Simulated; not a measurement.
# S4Mo3Sb2Ta, PBE: a self-consistent calculation at fixed positions

Program: an electronic-structure code (development build), plane waves with its own PAW datasets. The cell is a crystal's, with a point defect. It was generated, and needn't be a real material.

## Input

Lengths are in Å, energies in eV and positions fractional. Keys for the starting density, mixing and convergence are left out.

```yaml
crystal:
  lattice:
    - [6.417254, -0.030407, 0.011927]
    - [-0.014866, 3.086996, -0.010182]
    - [-2.439282, -0.017215, 8.684193]
  atoms:
    - { symbol: S, position: [0.280882, 0.227742, 0.985723] }
    - { symbol: S, position: [0.716221, 0.809234, 0.009379] }
    - { symbol: Mo, position: [0.655602, 0.249939, 0.489068] }
    - { symbol: Mo, position: [0.316712, 0.835647, 0.509197] }
    - { symbol: Sb, position: [0.97481, 0.255753, 0.335029] }
    - { symbol: Sb, position: [0.031298, 0.781675, 0.655741] }
    - { symbol: S, position: [0.525987, 0.281313, 0.683869] }
    - { symbol: S, position: [0.47222, 0.705641, 0.307401] }
    - { symbol: Ta, position: [0.904482, 0.208957, 0.880235] }
    - { symbol: Mo, position: [0.076999, 0.721823, 0.103348] }
kpoints:
  mp_grid: { grid: [3, 6, 2], shift: [0.5, 0.0, 0.5] }
magnetization:
  spin_polarized: false
scf:
  occupations: { method: fermi_dirac }
  lower_state_search: "off"
hamiltonian:
  pseudopotentials: { kind: paw }
  xc: pbe
basis:
  ecutwfc: 420
```

## Result

- Free energy: -41380.0886 eV per cell, -4138.0089 eV per atom (its zero depends on the PAW datasets)
- Energy extrapolated to zero smearing: -41380.0346 eV per cell
- Valence electrons: 109
- k-points at the start of the run: 18
- Spin: not polarised

Electrons near each atom are the smooth valence density's integral over a sphere (radii in Å: S 1.32, Mo 1.40, Sb 1.40, Ta 1.40). The spheres may overlap, only waves up to 11 Å⁻¹ are summed, and the values aren't ionic charges.

| Atom | Electrons |
|---|---|
| S 1 | 5.52 |
| S 2 | 5.66 |
| Mo 3 | 13.29 |
| Mo 4 | 13.26 |
| Sb 5 | 13.37 |
| Sb 6 | 13.43 |
| S 7 | 5.91 |
| S 8 | 5.70 |
| Ta 9 | 11.82 |
| Mo 10 | 13.17 |

Long-wave Fourier components of the smooth valence density, as its integral over the cell times exp(-iG·r), in electrons:

| h k l | d, Å | Re | Im |
|---|---|---|---|
| 0 0 1 | 8.689 | -14.9 | -0.23 |
| 1 0 0 | 6.181 | 21.7 | -1.02 |
| 1 0 -1 | 5.831 | 17.4 | 1.88 |
| 1 0 1 | 4.498 | 10.0 | 0.67 |
| 0 0 2 | 4.344 | 16.6 | -1.18 |
| 1 0 -2 | 4.112 | 1.03 | 0.02 |
| 2 0 -1 | 3.196 | 0.00 | 3.12 |
| 1 0 2 | 3.175 | -21.2 | -2.99 |
| 2 0 0 | 3.091 | 16.0 | -2.36 |
| 0 1 0 | 3.087 | 6.09 | -0.25 |
| 1 0 -3 | 2.944 | 14.7 | 0.13 |
| 2 0 -2 | 2.915 | -4.12 | -0.71 |
| 0 1 -1 | 2.915 | -0.81 | -1.91 |
| 0 1 1 | 2.903 | -4.90 | 6.13 |

This state isn't known to be the ground state.
